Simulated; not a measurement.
# NaO2Rh, r2SCAN with spin-orbit coupling: a self-consistent calculation at fixed positions

Program: an electronic-structure code (development build), plane waves with its own PAW datasets. The cell is strained, with displaced atoms. It was generated, and needn't be a real material.

## Input

Lengths are in Å, energies in eV and positions fractional. Keys for the starting density, mixing and convergence are left out.

```yaml
crystal:
  lattice:
    - [2.931756, 0.02413, 0.030482]
    - [-1.444981, 2.635871, -0.042059]
    - [0.03701, -1.817039, 5.302229]
  atoms:
    - { symbol: Na, position: [0.986386, 0.027009, 0.996986] }
    - { symbol: O, position: [0.179196, 0.449729, 0.715671] }
    - { symbol: O, position: [0.797764, 0.578112, 0.304433] }
    - { symbol: Rh, position: [0.501532, 0.040927, 0.528676], spin: 1, spin_axis: [0.0066, -0.32418, 0.94597] }
kpoints:
  mp_grid: { grid: [7, 7, 4], shift: [0.0, 0.5, 0.0] }
magnetization:
  noncollinear: true
  spin_orbit: true
scf:
  occupations: { method: gaussian, width: 0.0851 }
hamiltonian:
  pseudopotentials: { kind: paw_fr }
  xc: r2scan
basis:
  ecutwfc: 500
```

## Result

- Free energy: -9033.5744 eV per cell, -2258.3936 eV per atom (its zero depends on the PAW datasets)
- Energy extrapolated to zero smearing: -9033.5744 eV per cell
- Valence electrons: 38
- k-points at the start of the run: 196
- Spin: spinor wavefunctions, with every site's spin moment under 0.01 μB

Electrons near each atom are the smooth valence density's integral over a sphere (radii in Å: Na 1.40, O 0.95, Rh 1.40). The spheres may overlap, only waves up to 11 Å⁻¹ are summed, and the values aren't ionic charges.

| Atom | Electrons |
|---|---|
| Na 1 | 8.60 |
| O 2 | 5.84 |
| O 3 | 5.71 |
| Rh 4 | 16.91 |

Long-wave Fourier components of the smooth valence density, as the integral over the cell of the density times exp(-iG·r), in electrons:

| h k l | d, Å | Re | Im |
|---|---|---|---|
| 0 0 1 | 5.283 | -9.20 | 2.87 |
| 0 0 2 | 2.641 | 8.18 | -2.23 |
| 0 1 -1 | 2.620 | -4.24 | -0.44 |
| 1 0 0 | 2.552 | -0.12 | 0.82 |
| 1 -1 0 | 2.504 | -2.56 | -0.61 |
| 0 1 0 | 2.496 | 7.54 | -2.70 |
| 1 0 -1 | 2.450 | 7.17 | 0.87 |
| 1 -1 1 | 2.444 | 7.20 | 1.51 |
| 0 1 -2 | 2.222 | 20.2 | -0.09 |
| 1 0 1 | 2.171 | 18.4 | -0.80 |
| 1 -1 -1 | 2.116 | 18.1 | 5.71 |
| 1 -1 2 | 2.012 | 1.38 | 2.41 |
| 0 1 1 | 2.012 | 2.89 | 1.50 |
| 1 0 -2 | 1.994 | 0.02 | -1.85 |

This state isn't known to be the ground state.
